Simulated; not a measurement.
# NbK2Cl6, PBE +U: a self-consistent calculation at fixed positions

Program: an electronic-structure code (development build), plane waves with its own PAW datasets. The cell is a known structure type with other elements put in, at an estimated volume. It was generated, and needn't be a real material.

## Input

Lengths are in Å, energies in eV and positions fractional. Keys for the starting density, mixing and convergence are left out.

```yaml
crystal:
  lattice:
    - [0.0, 4.95226178, 4.95226178]
    - [4.95226178, 0.0, 4.95226178]
    - [4.95226178, 4.95226178, 0.0]
  atoms:
    - { symbol: Nb, position: [0.0, 0.0, 0.0], spin: 1.0 }
    - { symbol: K, position: [0.25, 0.25, 0.25] }
    - { symbol: K, position: [0.75, 0.75, 0.75] }
    - { symbol: Cl, position: [0.764802057, 0.235197943, 0.235197943] }
    - { symbol: Cl, position: [0.235197943, 0.764802057, 0.764802057] }
    - { symbol: Cl, position: [0.235197943, 0.764802057, 0.235197943] }
    - { symbol: Cl, position: [0.764802057, 0.235197943, 0.764802057] }
    - { symbol: Cl, position: [0.235197943, 0.235197943, 0.764802057] }
    - { symbol: Cl, position: [0.764802057, 0.764802057, 0.235197943] }
kpoints:
  mp_grid: { grid: [3, 3, 3], shift: [0.0, 0.0, 0.0] }
magnetization:
  spin_polarized: true
scf:
  occupations: { method: fermi_dirac }
hamiltonian:
  pseudopotentials: { kind: paw }
  xc: pbe
  hubbard:
    sites: [{ species: Nb, l: d, u_eff: 1.68 }]
    projectors: all-electron-ortho-atomic
basis:
  ecutwfc: 420
```

## Result

- Free energy: -14117.3009 eV per cell, -1568.5890 eV per atom (its zero depends on the PAW datasets)
- Energy extrapolated to zero smearing: -14117.2899 eV per cell
- Valence electrons: 73
- k-points at the start of the run: 14 (the crystal's symmetry wasn't imposed)
- Spin: collinear
- Total spin moment of the cell: about 1.0 μB

Electrons near each atom are the smooth valence density's integral over a sphere (radii in Å: Nb 1.40, K 1.40, Cl 1.28). The spheres may overlap, only waves up to 11 Å⁻¹ are summed, and the values aren't ionic charges. The spin moments are the program's own, from other spheres that don't overlap.

| Atom | Electrons | Spin moment, μB |
|---|---|---|
| Nb 1 | 11.62 | 0.58 |
| K 2 | 7.78 | 0.00 |
| K 3 | 7.78 | 0.00 |
| Cl 4 | 6.30 | 0.01 |
| Cl 5 | 6.30 | 0.01 |
| Cl 6 | 6.30 | 0.01 |
| Cl 7 | 6.30 | 0.01 |
| Cl 8 | 6.30 | 0.01 |
| Cl 9 | 6.30 | 0.01 |

Eigenvalues of the Hubbard occupation matrices (spin up; spin down):

- Nb 1 4d: 0.27 0.27 0.39 0.39 0.94; 0.20 0.23 0.23 0.37 0.37

Long-wave Fourier components of the smooth valence density, as its integral over the cell times exp(-iG·r), in electrons:

| h k l | d, Å | Re | Im |
|---|---|---|---|
| 0 1 0 | 5.718 | 13.6 | 0.00 |
| 1 0 0 | 5.718 | 13.7 | 0.00 |
| 1 1 1 | 5.718 | 13.7 | 0.00 |
| 0 0 1 | 5.718 | 13.7 | 0.00 |
| 0 1 1 | 4.952 | 7.19 | 0.00 |
| 1 0 1 | 4.952 | 7.19 | 0.00 |
| 1 1 0 | 4.952 | 7.19 | 0.00 |
| 1 2 1 | 3.502 | 10.8 | 0.00 |
| 1 -1 0 | 3.502 | 10.8 | 0.00 |
| 2 1 1 | 3.502 | 10.9 | 0.00 |
| 0 1 -1 | 3.502 | 10.8 | 0.00 |
| 1 0 -1 | 3.502 | 10.9 | 0.00 |
| 1 1 2 | 3.502 | 10.9 | 0.00 |
| 0 2 1 | 2.986 | 5.93 | 0.00 |

This state isn't known to be the ground state.
